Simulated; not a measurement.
# Br7Be4Te, PBEsol: a self-consistent calculation at fixed positions

Program: an electronic-structure code (development build), plane waves with its own PAW datasets. The cell is a known structure type with other elements put in, at an estimated volume, with no exact symmetry. It was generated, and needn't be a real material.

## Input

Lengths are in Å, energies in eV and positions fractional. Keys for the starting density, mixing and convergence are left out.

```yaml
crystal:
  lattice:
    - [-0.04960148, 5.03886108, 4.94645067]
    - [4.92439726, -0.16407626, 5.06092446]
    - [4.88430378, 5.11324337, -0.12398377]
  atoms:
    - { symbol: Br, position: [0.75118, 0.761433, 0.7366] }
    - { symbol: Br, position: [0.728478, 0.26411, 0.253286] }
    - { symbol: Br, position: [0.736917, 0.256698, 0.725427] }
    - { symbol: Br, position: [0.246825, 0.756231, 0.731664] }
    - { symbol: Br, position: [0.250259, 0.738823, 0.257354] }
    - { symbol: Br, position: [0.731345, 0.760968, 0.262073] }
    - { symbol: Br, position: [0.268406, 0.243015, 0.725284] }
    - { symbol: Be, position: [0.630335, 0.635783, 0.605053] }
    - { symbol: Be, position: [0.122623, 0.621849, 0.612496] }
    - { symbol: Be, position: [0.629865, 0.624759, 0.115684] }
    - { symbol: Be, position: [0.633335, 0.109426, 0.634613] }
    - { symbol: Te, position: [0.978428, 0.010463, 0.995181] }
kpoints:
  mp_grid: { grid: [3, 3, 3], shift: [0.0, 0.0, 0.0] }
magnetization:
  spin_polarized: false
scf:
  occupations: { method: tetrahedron }
  lower_state_search: "off"
hamiltonian:
  pseudopotentials: { kind: paw }
  xc: pbesol
basis:
  ecutwfc: 420
```

## Result

- Free energy: -26414.7222 eV per cell, -2201.2268 eV per atom (its zero depends on the PAW datasets)
- Valence electrons: 73
- k-points at the start of the run: 14
- Spin: not polarised

Electrons near each atom are the smooth valence density's integral over a sphere (radii in Å: Br 1.40, Be 1.31, Te 1.40). The spheres may overlap, only waves up to 11 Å⁻¹ are summed, and the values aren't ionic charges.

| Atom | Electrons |
|---|---|
| Br 1 | 6.36 |
| Br 2 | 6.29 |
| Br 3 | 6.36 |
| Br 4 | 6.30 |
| Br 5 | 6.28 |
| Br 6 | 6.38 |
| Br 7 | 6.27 |
| Be 8 | 2.40 |
| Be 9 | 2.35 |
| Be 10 | 2.21 |
| Be 11 | 2.73 |
| Te 12 | 14.52 |

Long-wave Fourier components of the smooth valence density, as its integral over the cell times exp(-iG·r), in electrons:

| h k l | d, Å | Re | Im |
|---|---|---|---|
| 0 1 0 | 5.948 | 11.9 | 6.48 |
| 0 0 1 | 5.885 | 7.92 | 7.43 |
| 1 0 0 | 5.778 | 9.23 | 9.09 |
| 1 1 1 | 5.702 | 10.8 | -6.03 |
| 1 0 1 | 5.153 | 18.1 | 2.47 |
| 1 1 0 | 5.062 | 18.0 | 2.14 |
| 0 1 1 | 4.929 | 18.0 | 0.63 |
| 0 1 -1 | 3.698 | 6.98 | -2.16 |
| 1 -1 0 | 3.594 | 6.86 | 1.36 |
| 1 0 -1 | 3.536 | 7.39 | 0.76 |
| 1 1 2 | 3.530 | 7.09 | 0.11 |
| 2 1 1 | 3.530 | 6.76 | 2.04 |
| 1 2 1 | 3.527 | 6.96 | 1.04 |
| 1 -1 1 | 3.145 | 11.2 | 4.37 |

This state isn't known to be the ground state.
